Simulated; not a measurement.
# In2Li2O4, r2SCAN: a self-consistent calculation at fixed positions

Program: an electronic-structure code (development build), plane waves with its own PAW datasets. The cell is strained, with displaced atoms. It was generated, and needn't be a real material.

## Input

Lengths are in Å, energies in eV and positions fractional. Keys for the starting density, mixing and convergence are left out.

```yaml
crystal:
  lattice:
    - [-0.025769, 4.374034, 0.011625]
    - [4.45793, -0.025769, -0.039283]
    - [2.25802, 2.161721, -4.684091]
  atoms:
    - { symbol: In, position: [0.99463, 0.028148, 0.996257] }
    - { symbol: In, position: [0.661408, 0.246111, 0.519121] }
    - { symbol: Li, position: [0.512032, 0.488695, 0.000244] }
    - { symbol: Li, position: [0.21946, 0.720822, 0.52301] }
    - { symbol: O, position: [0.266159, 0.249031, 0.460196] }
    - { symbol: O, position: [0.968775, 0.481183, 0.036099] }
    - { symbol: O, position: [0.483849, 0.979495, 0.02916] }
    - { symbol: O, position: [0.769084, 0.779764, 0.451481] }
kpoints:
  mp_grid: { grid: [5, 5, 4], shift: [0.5, 0.0, 0.5] }
magnetization:
  spin_polarized: false
scf:
  occupations: { method: fermi_dirac }
  lower_state_search: "off"
hamiltonian:
  pseudopotentials: { kind: paw }
  xc: r2scan
basis:
  ecutwfc: 500
```

## Result

- Free energy: -13911.4350 eV per cell, -1738.9294 eV per atom (its zero depends on the PAW datasets)
- Energy extrapolated to zero smearing: -13911.4350 eV per cell
- Valence electrons: 56
- k-points at the start of the run: 50
- Spin: not polarised

Electrons near each atom are the smooth valence density's integral over a sphere (radii in Å: In 1.40, Li 1.40, O 0.95). The spheres may overlap, only waves up to 11 Å⁻¹ are summed, and the values aren't ionic charges.

| Atom | Electrons |
|---|---|
| In 1 | 11.54 |
| In 2 | 11.70 |
| Li 3 | 3.02 |
| Li 4 | 2.91 |
| O 5 | 5.72 |
| O 6 | 5.68 |
| O 7 | 5.65 |
| O 8 | 5.69 |

Long-wave Fourier components of the smooth valence density, as the integral over the cell of the density times exp(-iG·r), in electrons:

| h k l | d, Å | Re | Im |
|---|---|---|---|
| 0 0 1 | 4.670 | 0.28 | -3.51 |
| 0 1 1 | 4.051 | 7.19 | 5.61 |
| 0 1 0 | 3.995 | 7.67 | -8.81 |
| 1 0 0 | 3.969 | 2.58 | 6.54 |
| 1 0 1 | 3.953 | 10.8 | -5.09 |
| 1 -1 0 | 3.140 | 0.88 | -3.08 |
| 1 1 1 | 3.104 | 0.79 | -4.74 |
| 1 -1 -1 | 2.626 | -0.62 | 5.86 |
| 1 1 2 | 2.595 | 0.51 | -0.02 |
| 1 -1 1 | 2.586 | 0.04 | 3.08 |
| 1 1 0 | 2.575 | -0.42 | 2.72 |
| 0 1 2 | 2.574 | 3.86 | -5.04 |
| 1 0 -1 | 2.542 | 7.82 | -2.59 |
| 0 1 -1 | 2.531 | 3.27 | 3.46 |

This state isn't known to be the ground state.
